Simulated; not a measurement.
# Rb2Te2Au2, r2SCAN: a self-consistent calculation at fixed positions

Program: an electronic-structure code (development build), plane waves with its own PAW datasets. The cell is disordered. It was generated, and needn't be a real material.

## Input

Lengths are in Å, energies in eV and positions fractional. Keys for the starting density, mixing and convergence are left out.

```yaml
crystal:
  lattice:
    - [6.288782, -0.543219, 1.605883]
    - [0.173376, 6.251583, 0.041338]
    - [1.057018, 0.088499, 5.794673]
  atoms:
    - { symbol: Rb, position: [0.879665, 0.18242, 0.651058] }
    - { symbol: Rb, position: [0.402989, 0.602729, 0.614042] }
    - { symbol: Te, position: [0.887315, 0.461558, 0.136205] }
    - { symbol: Te, position: [0.146514, 0.793558, 0.258285] }
    - { symbol: Au, position: [0.306657, 0.093498, 0.834114] }
    - { symbol: Au, position: [0.441617, 0.17805, 0.238842] }
kpoints:
  mp_grid: { grid: [3, 3, 4], shift: [0.0, 0.0, 0.0] }
magnetization:
  spin_polarized: false
scf:
  occupations: { method: cold, width: 0.0117 }
  lower_state_search: "off"
hamiltonian:
  pseudopotentials: { kind: paw }
  xc: r2scan
basis:
  ecutwfc: 500
```

## Result

- Free energy: -46874.2517 eV per cell, -7812.3753 eV per atom (its zero depends on the PAW datasets)
- Energy extrapolated to zero smearing: -46874.2517 eV per cell
- Valence electrons: 88
- k-points at the start of the run: 19
- Spin: not polarised

Electrons near each atom are the smooth valence density's integral over a sphere (radii in Å: Rb 1.40, Te 1.40, Au 1.40). The spheres may overlap, only waves up to 11 Å⁻¹ are summed, and the values aren't ionic charges.

| Atom | Electrons |
|---|---|
| Rb 1 | 7.49 |
| Rb 2 | 7.49 |
| Te 3 | 14.08 |
| Te 4 | 14.05 |
| Au 5 | 17.72 |
| Au 6 | 17.71 |

Long-wave Fourier components of the smooth valence density, as the integral over the cell of the density times exp(-iG·r), in electrons:

| h k l | d, Å | Re | Im |
|---|---|---|---|
| 0 1 0 | 6.236 | 8.86 | -16.8 |
| 1 0 0 | 5.912 | -3.32 | -22.8 |
| 0 0 1 | 5.353 | 8.33 | -15.6 |
| 1 0 1 | 5.187 | 5.73 | -6.57 |
| 1 -1 0 | 4.454 | -16.2 | -33.6 |
| 0 1 1 | 4.175 | 5.95 | 1.61 |
| 1 1 0 | 4.143 | -7.42 | -6.31 |
| 1 -1 1 | 4.009 | -28.1 | 0.43 |
| 1 1 1 | 3.966 | -2.83 | -6.06 |
| 0 1 -1 | 3.957 | -4.06 | -15.1 |
| 1 0 -1 | 3.336 | 0.71 | 2.24 |
| 2 0 1 | 3.216 | -11.6 | -8.85 |
| 0 2 0 | 3.118 | -4.20 | -18.7 |
| 1 -1 -1 | 3.038 | 14.2 | -29.3 |

This state isn't known to be the ground state.
